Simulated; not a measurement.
# S2C6, a composed functional: a self-consistent calculation at fixed positions

Program: an electronic-structure code (development build), plane waves with its own PAW datasets. The cell is a known structure type with other elements put in, at an estimated volume, with no exact symmetry. It was generated, and needn't be a real material.

## Input

Lengths are in Å, energies in eV and positions fractional. Keys for the starting density, mixing and convergence are left out.

```yaml
crystal:
  lattice:
    - [4.25585936, -0.00897148, -0.00145653]
    - [-0.00897148, 4.25361877, 0.00140379]
    - [-0.00145653, 0.00140379, 4.2544718]
  atoms:
    - { symbol: S, position: [0.996504, 0.979007, 0.01286] }
    - { symbol: S, position: [0.498331, 0.495278, 0.524858] }
    - { symbol: C, position: [0.254107, 0.010165, 0.491438] }
    - { symbol: C, position: [0.4878, 0.756869, 0.995409] }
    - { symbol: C, position: [0.754276, 0.0229, 0.488858] }
    - { symbol: C, position: [0.494101, 0.269243, 0.994323] }
    - { symbol: C, position: [0.994373, 0.493537, 0.734609] }
    - { symbol: C, position: [0.014578, 0.486124, 0.222328] }
kpoints:
  mp_grid: { grid: [4, 4, 4], shift: [0.0, 0.0, 0.0] }
magnetization:
  spin_polarized: false
scf:
  occupations: { method: fermi_dirac, width: 0.0418 }
  lower_state_search: "off"
hamiltonian:
  pseudopotentials: { kind: paw }
  xc:
    exchange: { pbe: { weight: 1.0, kappa: 0.578, mu: 0.1127 } }
    correlation: { pbe: { weight: 1.0, beta: 0.0417 } }
basis:
  ecutwfc: 420
```

## Result

- Free energy: -3211.3685 eV per cell, -401.4211 eV per atom (its zero depends on the PAW datasets)
- Energy extrapolated to zero smearing: -3211.3605 eV per cell
- Valence electrons: 36
- k-points at the start of the run: 36
- Spin: not polarised

Electrons near each atom are the smooth valence density's integral over a sphere (radii in Å: S 1.32, C 1.06). The spheres may overlap, only waves up to 11 Å⁻¹ are summed, and the values aren't ionic charges.

| Atom | Electrons |
|---|---|
| S 1 | 5.23 |
| S 2 | 5.25 |
| C 3 | 3.22 |
| C 4 | 3.23 |
| C 5 | 3.22 |
| C 6 | 3.23 |
| C 7 | 3.23 |
| C 8 | 3.22 |

Long-wave Fourier components of the smooth valence density, as its integral over the cell times exp(-iG·r), in electrons:

| h k l | d, Å | Re | Im |
|---|---|---|---|
| 1 0 0 | 4.256 | 0.00 | -0.44 |
| 0 0 1 | 4.255 | 0.26 | 0.14 |
| 0 1 0 | 4.254 | -0.27 | -0.56 |
| 1 -1 0 | 3.015 | 0.49 | 0.08 |
| 1 0 -1 | 3.010 | 0.90 | 0.47 |
| 0 1 1 | 3.009 | 0.15 | -0.04 |
| 1 0 1 | 3.008 | 0.47 | -0.88 |
| 0 1 -1 | 3.007 | 0.30 | 1.67 |
| 1 1 0 | 3.002 | 0.94 | 0.28 |
| 1 -1 -1 | 2.461 | -0.22 | -0.16 |
| 1 -1 1 | 2.459 | 0.37 | 0.02 |
| 1 1 -1 | 2.453 | -0.22 | 0.10 |
| 1 1 1 | 2.453 | 0.09 | 0.30 |
| 2 0 0 | 2.128 | 4.47 | 0.33 |

This state isn't known to be the ground state.
